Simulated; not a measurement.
# BaF6Cr, r2SCAN: a self-consistent calculation at fixed positions

Program: an electronic-structure code (development build), plane waves with its own PAW datasets. The cell is strained, with displaced atoms. It was generated, and needn't be a real material.

## Input

Lengths are in Å, energies in eV and positions fractional. Keys for the starting density, mixing and convergence are left out.

```yaml
crystal:
  lattice:
    - [3.569706, 2.225278, 2.429699]
    - [-3.616662, 2.159489, 2.560518]
    - [-0.080453, -4.301433, 2.421009]
  atoms:
    - { symbol: Ba, position: [0.496437, 0.498626, 0.494463] }
    - { symbol: F, position: [0.248526, 0.902027, 0.259573] }
    - { symbol: F, position: [0.273035, 0.2534, 0.905993] }
    - { symbol: F, position: [0.909135, 0.262012, 0.264524] }
    - { symbol: F, position: [0.731913, 0.102478, 0.731774] }
    - { symbol: F, position: [0.093423, 0.738505, 0.739057] }
    - { symbol: F, position: [0.753375, 0.743188, 0.102787] }
    - { symbol: Cr, position: [0.00941, 0.996458, 0.999585] }
kpoints:
  mp_grid: { grid: [4, 4, 4], shift: [0.5, 0.5, 0.5] }
magnetization:
  spin_polarized: false
scf:
  occupations: { method: gaussian, width: 0.0428 }
  lower_state_search: "off"
hamiltonian:
  pseudopotentials: { kind: paw }
  xc: r2scan
basis:
  ecutwfc: 500
```

## Result

- Free energy: -14213.4203 eV per cell, -1776.6775 eV per atom (its zero depends on the PAW datasets)
- Energy extrapolated to zero smearing: -14213.4052 eV per cell
- Valence electrons: 66
- k-points at the start of the run: 32
- Spin: not polarised

Electrons near each atom are the smooth valence density's integral over a sphere (radii in Å: Ba 1.40, F 0.96, Cr 1.40). The spheres may overlap, only waves up to 11 Å⁻¹ are summed, and the values aren't ionic charges.

| Atom | Electrons |
|---|---|
| Ba 1 | 7.28 |
| F 2 | 6.78 |
| F 3 | 6.72 |
| F 4 | 6.73 |
| F 5 | 6.73 |
| F 6 | 6.74 |
| F 7 | 6.72 |
| Cr 8 | 15.14 |

Long-wave Fourier components of the smooth valence density, as its integral over the cell times exp(-iG·r), in electrons:

| h k l | d, Å | Re | Im |
|---|---|---|---|
| 0 1 0 | 4.872 | 14.2 | 0.00 |
| 0 0 1 | 4.827 | 13.6 | -0.47 |
| 1 0 0 | 4.767 | 14.5 | -0.80 |
| 1 0 -1 | 3.738 | 12.0 | 0.13 |
| 0 1 -1 | 3.677 | 11.7 | 0.21 |
| 1 -1 0 | 3.591 | 11.7 | -2.34 |
| 1 1 0 | 3.249 | 13.8 | 0.85 |
| 0 1 1 | 3.225 | 14.2 | 0.55 |
| 1 0 1 | 3.127 | 13.2 | -2.08 |
| 1 1 -1 | 2.998 | 15.1 | 0.20 |
| 1 -1 -1 | 2.934 | 15.1 | -0.86 |
| 1 -1 1 | 2.831 | 15.8 | -2.90 |
| 1 1 1 | 2.469 | -20.1 | -0.04 |
| 0 2 0 | 2.436 | -6.17 | 0.13 |

This state isn't known to be the ground state.
